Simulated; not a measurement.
# Na4HgP2, PBE: a self-consistent calculation at fixed positions

Program: an electronic-structure code (development build), plane waves with its own PAW datasets. The cell is strained, with displaced atoms. It was generated, and needn't be a real material.

## Input

Lengths are in Å, energies in eV and positions fractional. Keys for the starting density, mixing and convergence are left out.

```yaml
crystal:
  lattice:
    - [5.006101, 0.052247, -0.052695]
    - [-2.457803, 4.310202, 0.023951]
    - [-0.119417, -2.895567, 8.470746]
  atoms:
    - { symbol: Na, position: [0.208404, 0.401802, 0.642184] }
    - { symbol: Na, position: [0.808169, 0.604187, 0.367287] }
    - { symbol: Hg, position: [0.97352, 0.934337, 0.978346] }
    - { symbol: P, position: [0.044103, 0.14169, 0.269985] }
    - { symbol: P, position: [0.927184, 0.836555, 0.715771] }
    - { symbol: Na, position: [0.42158, 0.823545, 0.202575] }
    - { symbol: Na, position: [0.587565, 0.156029, 0.80074] }
kpoints:
  mp_grid: { grid: [4, 5, 2], shift: [0.5, 0.5, 0.5] }
magnetization:
  spin_polarized: false
scf:
  occupations: { method: fermi_dirac }
  lower_state_search: "off"
hamiltonian:
  pseudopotentials: { kind: paw }
  xc: pbe
basis:
  ecutwfc: 420
```

## Result

- Free energy: -21272.6359 eV per cell, -3038.9480 eV per atom (its zero depends on the PAW datasets)
- Energy extrapolated to zero smearing: -21272.6354 eV per cell
- Valence electrons: 66
- k-points at the start of the run: 20
- Spin: not polarised

Electrons near each atom are the smooth valence density's integral over a sphere (radii in Å: Na 1.40, Hg 1.40, P 1.39). The spheres may overlap, only waves up to 11 Å⁻¹ are summed, and the values aren't ionic charges.

| Atom | Electrons |
|---|---|
| Na 1 | 8.28 |
| Na 2 | 8.29 |
| Hg 3 | 18.79 |
| P 4 | 4.41 |
| P 5 | 4.63 |
| Na 6 | 8.31 |
| Na 7 | 8.30 |

Long-wave Fourier components of the smooth valence density, as its integral over the cell times exp(-iG·r), in electrons:

| h k l | d, Å | Re | Im |
|---|---|---|---|
| 0 0 1 | 8.468 | 11.1 | 2.68 |
| 1 0 0 | 4.297 | 13.1 | 3.29 |
| 0 1 -1 | 4.274 | 10.6 | 3.63 |
| 1 -1 0 | 4.248 | 12.2 | -2.65 |
| 0 0 2 | 4.234 | -5.79 | 4.00 |
| 1 0 -1 | 4.160 | 6.03 | 0.76 |
| 0 1 0 | 4.102 | 13.0 | 7.08 |
| 1 -1 1 | 4.048 | 7.04 | -0.95 |
| 1 -1 -1 | 3.588 | 6.52 | -4.38 |
| 0 1 -2 | 3.582 | 7.07 | 1.36 |
| 1 0 1 | 3.571 | 7.93 | 3.68 |
| 1 0 -2 | 3.346 | 35.1 | -1.46 |
| 0 1 1 | 3.297 | 34.4 | 6.62 |
| 1 -1 2 | 3.252 | 34.8 | -2.79 |

This state isn't known to be the ground state.
